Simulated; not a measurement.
# Sr2Ti2O6, PBE: a self-consistent calculation at fixed positions

Program: an electronic-structure code (development build), plane waves with its own PAW datasets. The cell is a known structure type with other elements put in, at an estimated volume. It was generated, and needn't be a real material.

## Input

Lengths are in Å, energies in eV and positions fractional. Keys for the starting density, mixing and convergence are left out.

```yaml
crystal:
  lattice:
    - [4.053197, 4.053197, 0.0]
    - [4.053197, -4.053197, 0.0]
    - [0.0, 0.0, 4.053197]
  atoms:
    - { symbol: Sr, position: [0.0, 0.0, 0.0] }
    - { symbol: Sr, position: [0.5, 0.5, 0.0] }
    - { symbol: Ti, position: [0.0, 0.5, 0.5] }
    - { symbol: Ti, position: [0.5, 0.0, 0.5] }
    - { symbol: O, position: [0.0, 0.5, 0.0] }
    - { symbol: O, position: [0.5, 0.0, 0.0] }
    - { symbol: O, position: [0.25, 0.75, 0.5] }
    - { symbol: O, position: [0.75, 0.25, 0.5] }
    - { symbol: O, position: [0.25, 0.25, 0.5] }
    - { symbol: O, position: [0.75, 0.75, 0.5] }
kpoints:
  mp_grid: { grid: [3, 3, 5], shift: [0.5, 0.5, 0.0] }
magnetization:
  spin_polarized: false
scf:
  occupations: { method: gaussian, width: 0.025 }
hamiltonian:
  pseudopotentials: { kind: paw }
  xc: pbe
basis:
  ecutwfc: 420
```

## Result

- Free energy: -15508.5137 eV per cell, -1550.8514 eV per atom (its zero depends on the PAW datasets)
- Energy extrapolated to zero smearing: -15508.5137 eV per cell
- Valence electrons: 80
- k-points at the start of the run: 9
- Spin: not polarised

Electrons near each atom are the smooth valence density's integral over a sphere (radii in Å: Sr 1.40, Ti 1.40, O 0.95). The spheres may overlap, only waves up to 11 Å⁻¹ are summed, and the values aren't ionic charges.

| Atom | Electrons |
|---|---|
| Sr 1 | 7.98 |
| Sr 2 | 7.98 |
| Ti 3 | 11.47 |
| Ti 4 | 11.47 |
| O 5 | 5.66 |
| O 6 | 5.66 |
| O 7 | 5.66 |
| O 8 | 5.66 |
| O 9 | 5.66 |
| O 10 | 5.66 |

Long-wave Fourier components of the smooth valence density, as its integral over the cell times exp(-iG·r), in electrons:

| h k l | d, Å | Re | Im |
|---|---|---|---|
| 0 0 1 | 4.053 | -15.4 | 0.00 |
| 1 1 0 | 4.053 | -15.4 | 0.00 |
| 1 -1 0 | 4.053 | -15.4 | 0.00 |
| 0 2 0 | 2.866 | 13.7 | 0.00 |
| 1 1 1 | 2.866 | 13.7 | 0.00 |
| 1 1 -1 | 2.866 | 13.7 | 0.00 |
| 1 -1 1 | 2.866 | 13.7 | 0.00 |
| 1 -1 -1 | 2.866 | 13.7 | 0.00 |
| 2 0 0 | 2.866 | 13.7 | 0.00 |
| 0 2 1 | 2.340 | 17.0 | 0.00 |
| 0 2 -1 | 2.340 | 17.0 | 0.00 |
| 2 0 1 | 2.340 | 17.0 | 0.00 |
| 2 0 -1 | 2.340 | 17.0 | 0.00 |
| 0 0 2 | 2.027 | 32.9 | 0.00 |

This state isn't known to be the ground state.
